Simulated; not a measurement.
# GeCu2Se3Cd, PBE: a self-consistent calculation at fixed positions

Program: an electronic-structure code (development build), plane waves with its own PAW datasets. The cell is a crystal's, with a point defect. It was generated, and needn't be a real material.

## Input

Lengths are in Å, energies in eV and positions fractional. Keys for the starting density, mixing and convergence are left out.

```yaml
crystal:
  lattice:
    - [-0.040443, 5.876691, -0.060919]
    - [5.791246, -0.040443, -0.182855]
    - [3.051209, 2.976694, -5.727484]
  atoms:
    - { symbol: Ge, position: [0.462819, 0.52933, 0.971494] }
    - { symbol: Cu, position: [0.201805, 0.715795, 0.535048] }
    - { symbol: Cu, position: [0.727252, 0.214777, 0.557611] }
    - { symbol: Se, position: [0.453452, 0.467001, 0.698801] }
    - { symbol: Se, position: [0.811839, 0.821289, 0.782978] }
    - { symbol: Se, position: [0.180493, 0.641187, 0.230468] }
    - { symbol: Cd, position: [0.956876, 0.994431, 0.997374] }
kpoints:
  mp_grid: { grid: [4, 4, 3], shift: [0.0, 0.0, 0.0] }
magnetization:
  spin_polarized: false
scf:
  occupations: { method: fermi_dirac }
  lower_state_search: "off"
hamiltonian:
  pseudopotentials: { kind: paw }
  xc: pbe
basis:
  ecutwfc: 420
```

## Result

- Free energy: -42204.7129 eV per cell, -6029.2447 eV per atom (its zero depends on the PAW datasets)
- Energy extrapolated to zero smearing: -42204.6868 eV per cell
- Valence electrons: 120
- k-points at the start of the run: 26
- Spin: not polarised

Electrons near each atom are the smooth valence density's integral over a sphere (radii in Å: Ge 1.40, Cu 1.40, Se 1.40, Cd 1.40). The spheres may overlap, only waves up to 11 Å⁻¹ are summed, and the values aren't ionic charges.

| Atom | Electrons |
|---|---|
| Ge 1 | 13.61 |
| Cu 2 | 18.38 |
| Cu 3 | 18.32 |
| Se 4 | 15.27 |
| Se 5 | 15.45 |
| Se 6 | 15.10 |
| Cd 7 | 18.63 |

Long-wave Fourier components of the smooth valence density, as its integral over the cell times exp(-iG·r), in electrons:

| h k l | d, Å | Re | Im |
|---|---|---|---|
| 0 0 1 | 5.596 | -3.49 | 25.5 |
| 0 1 1 | 5.275 | 13.1 | 7.20 |
| 1 0 1 | 5.249 | -15.0 | -10.5 |
| 1 0 0 | 5.157 | 5.33 | -1.31 |
| 0 1 0 | 5.010 | -10.7 | 22.9 |
| 1 -1 0 | 4.152 | 6.35 | 13.1 |
| 1 1 1 | 4.091 | -14.3 | 0.94 |
| 1 1 2 | 3.401 | 49.2 | -28.8 |
| 1 -1 -1 | 3.384 | 49.5 | -19.2 |
| 1 -1 1 | 3.288 | 49.3 | 33.9 |
| 0 1 2 | 3.229 | 8.33 | -4.89 |
| 1 1 0 | 3.213 | 57.6 | 41.7 |
| 1 0 2 | 3.181 | 2.72 | 6.41 |
| 1 0 -1 | 3.119 | 25.2 | 15.3 |

This state isn't known to be the ground state.
